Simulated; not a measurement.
# Pr3Hg3, r2SCAN: a self-consistent calculation at fixed positions

Program: an electronic-structure code (development build), plane waves with its own PAW datasets. The cell is a slab in vacuum. It was generated, and needn't be a real material.

## Input

Lengths are in Å, energies in eV and positions fractional. Keys for the starting density, mixing and convergence are left out.

```yaml
crystal:
  lattice:
    - [3.903924, 0.0, 0.0]
    - [-0.130736, -3.809612, 0.0]
    - [0.0, 0.0, 26.28886588]
  atoms:
    - { symbol: Pr, position: [0.504697, 0.470405, 0.3233308] }
    - { symbol: Pr, position: [0.496071, 0.597223, 0.46216235] }
    - { symbol: Pr, position: [0.534564, 0.680517, 0.6032244] }
    - { symbol: Hg, position: [0.054494, 0.004999, 0.38813441] }
    - { symbol: Hg, position: [0.022944, 0.130313, 0.53956712] }
    - { symbol: Hg, position: [0.005089, 0.181394, 0.6766692] }
kpoints:
  mp_grid: { grid: [5, 5, 1], shift: [0.0, 0.5, 0.0] }
magnetization:
  spin_polarized: false
scf:
  occupations: { method: fermi_dirac }
  lower_state_search: standard
hamiltonian:
  pseudopotentials: { kind: paw }
  xc: r2scan
efield:
  axis: 3
  dipole_correction: true
  amplitude: -0.072
basis:
  ecutwfc: 500
```

## Result

- Free energy: -62326.1617 eV per cell, -10387.6936 eV per atom (its zero depends on the PAW datasets)
- Energy extrapolated to zero smearing: -62325.6027 eV per cell
- Valence electrons: 99
- k-points at the start of the run: 13
- Spin: not polarised

Electrons near each atom are the smooth valence density's integral over a sphere (radii in Å: Pr 1.40, Hg 1.40). The spheres may overlap, only waves up to 11 Å⁻¹ are summed, and the values aren't ionic charges.

| Atom | Electrons |
|---|---|
| Pr 1 | 10.39 |
| Pr 2 | 10.37 |
| Pr 3 | 10.40 |
| Hg 4 | 18.75 |
| Hg 5 | 18.73 |
| Hg 6 | 18.55 |

Long-wave Fourier components of the smooth valence density, as its integral over the cell times exp(-iG·r), in electrons:

| h k l | d, Å | Re | Im |
|---|---|---|---|
| 0 0 1 | 26.289 | -71.7 | 3.10 |
| 0 0 2 | 13.144 | 15.4 | -1.95 |
| 0 0 3 | 8.763 | 21.1 | -1.68 |
| 0 0 4 | 6.572 | -17.9 | 0.94 |
| 0 0 5 | 5.258 | -3.34 | 7.75 |
| 0 0 6 | 4.381 | 11.4 | -18.7 |
| 1 0 0 | 3.902 | 21.6 | -6.03 |
| 1 0 1 | 3.859 | -18.4 | 16.7 |
| 1 0 -1 | 3.859 | -12.2 | -6.83 |
| 0 1 0 | 3.810 | 14.9 | -15.1 |
| 0 1 1 | 3.770 | -2.22 | 12.3 |
| 0 1 -1 | 3.770 | -22.4 | 3.71 |
| 0 0 7 | 3.756 | -0.53 | 21.7 |
| 1 0 2 | 3.740 | 7.03 | -9.48 |

This state isn't known to be the ground state.
